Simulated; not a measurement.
# B2Na2P4K4, r2SCAN: a self-consistent calculation at fixed positions

Program: an electronic-structure code (development build), plane waves with its own PAW datasets. The cell is strained, with displaced atoms. It was generated, and needn't be a real material.

## Input

Lengths are in Å, energies in eV and positions fractional. Keys for the starting density, mixing and convergence are left out.

```yaml
crystal:
  lattice:
    - [0.038763, 5.087747, 0.019406]
    - [6.402104, -2.495212, 0.049663]
    - [-0.143849, 2.503151, -10.704138]
  atoms:
    - { symbol: B, position: [0.479228, 0.998625, 0.991855] }
    - { symbol: Na, position: [0.260774, 0.434934, 0.872875] }
    - { symbol: Na, position: [0.71456, 0.541772, 0.127144] }
    - { symbol: P, position: [0.444092, 0.300516, 0.37006] }
    - { symbol: P, position: [0.537017, 0.71363, 0.621271] }
    - { symbol: K, position: [0.044357, 0.890234, 0.823368] }
    - { symbol: K, position: [0.008269, 0.120213, 0.196969] }
    - { symbol: B, position: [0.497863, 0.530008, 0.492949] }
    - { symbol: P, position: [0.329108, 0.765886, 0.08915] }
    - { symbol: P, position: [0.717786, 0.254667, 0.922601] }
    - { symbol: K, position: [0.211923, 0.787341, 0.402831] }
    - { symbol: K, position: [0.810471, 0.231366, 0.592328] }
kpoints:
  mp_grid: { grid: [4, 3, 2], shift: [0.5, 0.0, 0.0] }
magnetization:
  spin_polarized: false
scf:
  occupations: { method: fermi_dirac, width: 0.0419 }
  lower_state_search: "off"
hamiltonian:
  pseudopotentials: { kind: paw }
  xc: r2scan
basis:
  ecutwfc: 500
```

## Result

- Free energy: -12502.2065 eV per cell, -1041.8505 eV per atom (its zero depends on the PAW datasets)
- Energy extrapolated to zero smearing: -12502.2065 eV per cell
- Valence electrons: 80
- k-points at the start of the run: 12
- Spin: not polarised

Electrons near each atom are the smooth valence density's integral over a sphere (radii in Å: B 1.15, Na 1.40, P 1.39, K 1.40). The spheres may overlap, only waves up to 11 Å⁻¹ are summed, and the values aren't ionic charges.

| Atom | Electrons |
|---|---|
| B 1 | 2.82 |
| Na 2 | 8.28 |
| Na 3 | 8.26 |
| P 4 | 4.48 |
| P 5 | 4.64 |
| K 6 | 7.82 |
| K 7 | 7.83 |
| B 8 | 2.81 |
| P 9 | 4.60 |
| P 10 | 4.62 |
| K 11 | 7.83 |
| K 12 | 7.82 |

Long-wave Fourier components of the smooth valence density, as its integral over the cell times exp(-iG·r), in electrons:

| h k l | d, Å | Re | Im |
|---|---|---|---|
| 0 0 1 | 10.712 | 6.10 | -1.13 |
| 0 1 0 | 6.419 | -3.34 | -1.14 |
| 0 1 -1 | 5.566 | -3.25 | -0.93 |
| 0 1 1 | 5.448 | -0.55 | -0.82 |
| 0 0 2 | 5.356 | 3.47 | 1.58 |
| 1 0 0 | 4.657 | 1.81 | -2.94 |
| 1 0 1 | 4.626 | 3.06 | 0.84 |
| 1 -1 1 | 4.598 | -1.50 | -3.68 |
| 1 -1 0 | 4.594 | 1.12 | 0.06 |
| 0 1 -2 | 4.163 | -4.06 | -0.57 |
| 0 1 2 | 4.064 | -6.45 | 2.43 |
| 1 0 -1 | 3.987 | 1.36 | -1.64 |
| 1 -1 2 | 3.933 | -7.54 | 0.90 |
| 1 0 2 | 3.929 | 12.1 | 3.61 |

This state isn't known to be the ground state.
